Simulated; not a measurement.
# Cu2Sc2O4, r2SCAN: a self-consistent calculation at fixed positions

Program: an electronic-structure code (development build), plane waves with its own PAW datasets. The cell matches entry 4000166 of the Crystallography Open Database, at 1.049 times its volume per atom.

## Input

Lengths are in Å, energies in eV and positions fractional. Keys for the starting density, mixing and convergence are left out.

```yaml
crystal:
  lattice:
    - [3.28752915, 0.0, 0.0]
    - [-1.64376457, 2.84708539, 0.0]
    - [0.0, 0.0, 11.60597258]
  atoms:
    - { symbol: Cu, position: [0.3333, 0.6667, 0.25] }
    - { symbol: Cu, position: [0.6666, 0.3333, 0.75] }
    - { symbol: Sc, position: [0.0, 0.0, 0.0] }
    - { symbol: Sc, position: [0.0, 0.0, 0.5] }
    - { symbol: O, position: [0.3333, 0.6667, 0.08984] }
    - { symbol: O, position: [0.6666, 0.3333, 0.58984] }
    - { symbol: O, position: [0.3333, 0.6667, 0.41016] }
    - { symbol: O, position: [0.6667, 0.3334, 0.91016] }
kpoints:
  mp_grid: { grid: [6, 6, 2], shift: [0.0, 0.0, 0.5] }
magnetization:
  spin_polarized: false
scf:
  occupations: { method: fermi_dirac, width: 0.0607 }
hamiltonian:
  pseudopotentials: { kind: paw }
  xc: r2scan
basis:
  ecutwfc: 500
```

## Result

- Free energy: -19828.1547 eV per cell, -2478.5193 eV per atom (its zero depends on the PAW datasets)
- Energy extrapolated to zero smearing: -19828.1547 eV per cell
- Valence electrons: 84
- k-points at the start of the run: 36
- Spin: not polarised

Electrons near each atom are the smooth valence density's integral over a sphere (radii in Å: Cu 1.40, Sc 1.40, O 0.95). The spheres may overlap, only waves up to 11 Å⁻¹ are summed, and the values aren't ionic charges.

| Atom | Electrons |
|---|---|
| Cu 1 | 18.84 |
| Cu 2 | 18.84 |
| Sc 3 | 9.74 |
| Sc 4 | 9.74 |
| O 5 | 5.76 |
| O 6 | 5.76 |
| O 7 | 5.76 |
| O 8 | 5.76 |

Long-wave Fourier components of the smooth valence density, as its integral over the cell times exp(-iG·r), in electrons:

| h k l | d, Å | Re | Im |
|---|---|---|---|
| 0 0 2 | 5.803 | -7.23 | 0.00 |
| 0 0 4 | 2.901 | 29.8 | 0.00 |
| 0 1 0 | 2.847 | -11.0 | 0.00 |
| 1 0 0 | 2.847 | -11.0 | -0.01 |
| 1 -1 0 | 2.847 | -11.0 | -0.01 |
| 0 1 1 | 2.765 | 32.1 | 0.00 |
| 0 1 -1 | 2.765 | -32.1 | 0.00 |
| 1 0 1 | 2.765 | -32.1 | -0.01 |
| 1 0 -1 | 2.765 | 32.1 | 0.01 |
| 1 -1 1 | 2.765 | 32.1 | 0.01 |
| 1 -1 -1 | 2.765 | -32.1 | -0.01 |
| 0 1 2 | 2.556 | 20.8 | 0.00 |
| 0 1 -2 | 2.556 | 20.8 | 0.00 |
| 1 0 2 | 2.556 | 20.8 | 0.01 |

This state isn't known to be the ground state.
